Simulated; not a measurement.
# O6Cr2, r2SCAN: a self-consistent calculation at fixed positions

Program: an electronic-structure code (development build), plane waves with its own PAW datasets. The cell is strained, with displaced atoms. It was generated, and needn't be a real material.

## Input

Lengths are in Å, energies in eV and positions fractional. Keys for the starting density, mixing and convergence are left out.

```yaml
crystal:
  lattice:
    - [2.37342891, 4.25952977, -0.05082536]
    - [2.39604629, -4.27218778, 0.03767521]
    - [0.01576974, 0.05939684, -5.69812161]
  atoms:
    - { symbol: O, position: [0.13237736, 0.45529145, 0.7316428] }
    - { symbol: O, position: [0.47113344, 0.15379576, 0.24989459] }
    - { symbol: Cr, position: [0.89391967, 0.07266355, 0.76336958] }
    - { symbol: Cr, position: [0.09866996, 0.88890715, 0.25431236] }
    - { symbol: O, position: [0.84636346, 0.87637222, 0.99851624] }
    - { symbol: O, position: [0.87319138, 0.85597568, 0.49087679] }
    - { symbol: O, position: [0.6639005, 0.23174055, 0.7523766] }
    - { symbol: O, position: [0.18260823, 0.65528332, 0.23981634] }
kpoints:
  mp_grid: { grid: [4, 4, 3], shift: [0.0, 0.0, 0.5] }
magnetization:
  spin_polarized: false
scf:
  occupations: { method: fermi_dirac, width: 0.1112 }
  lower_state_search: "off"
hamiltonian:
  pseudopotentials: { kind: paw }
  xc: r2scan
basis:
  ecutwfc: 500
```

## Result

- Free energy: -10169.4338 eV per cell, -1271.1792 eV per atom (its zero depends on the PAW datasets)
- Energy extrapolated to zero smearing: -10169.3908 eV per cell
- Valence electrons: 64
- k-points at the start of the run: 26
- Spin: not polarised

Electrons near each atom are the smooth valence density's integral over a sphere (radii in Å: O 0.95, Cr 1.40). The spheres may overlap, only waves up to 11 Å⁻¹ are summed, and the values aren't ionic charges.

| Atom | Electrons |
|---|---|
| O 1 | 5.62 |
| O 2 | 5.68 |
| Cr 3 | 16.32 |
| Cr 4 | 17.40 |
| O 5 | 5.82 |
| O 6 | 5.77 |
| O 7 | 5.57 |
| O 8 | 6.06 |

Long-wave Fourier components of the smooth valence density, as the integral over the cell of the density times exp(-iG·r), in electrons:

| h k l | d, Å | Re | Im |
|---|---|---|---|
| 0 0 1 | 5.697 | 0.45 | -0.28 |
| 1 -1 0 | 4.265 | 3.48 | -1.70 |
| 0 1 0 | 4.173 | 20.5 | 3.27 |
| 1 0 0 | 4.153 | 21.5 | 3.38 |
| 1 -1 1 | 3.449 | -24.3 | 3.73 |
| 1 -1 -1 | 3.381 | 24.2 | 0.25 |
| 1 0 1 | 3.380 | -17.8 | 4.35 |
| 0 1 -1 | 3.375 | -15.4 | 2.34 |
| 0 1 1 | 3.358 | 18.1 | -3.55 |
| 1 0 -1 | 3.332 | 16.6 | -1.64 |
| 0 0 2 | 2.849 | -25.8 | 1.21 |
| 1 -2 0 | 2.448 | 7.77 | -12.2 |
| 2 -1 0 | 2.437 | 4.18 | 14.8 |
| 1 -1 2 | 2.392 | 12.4 | 3.98 |

This state isn't known to be the ground state. Spin polarisation was switched off, and a magnetic state may lie much lower.
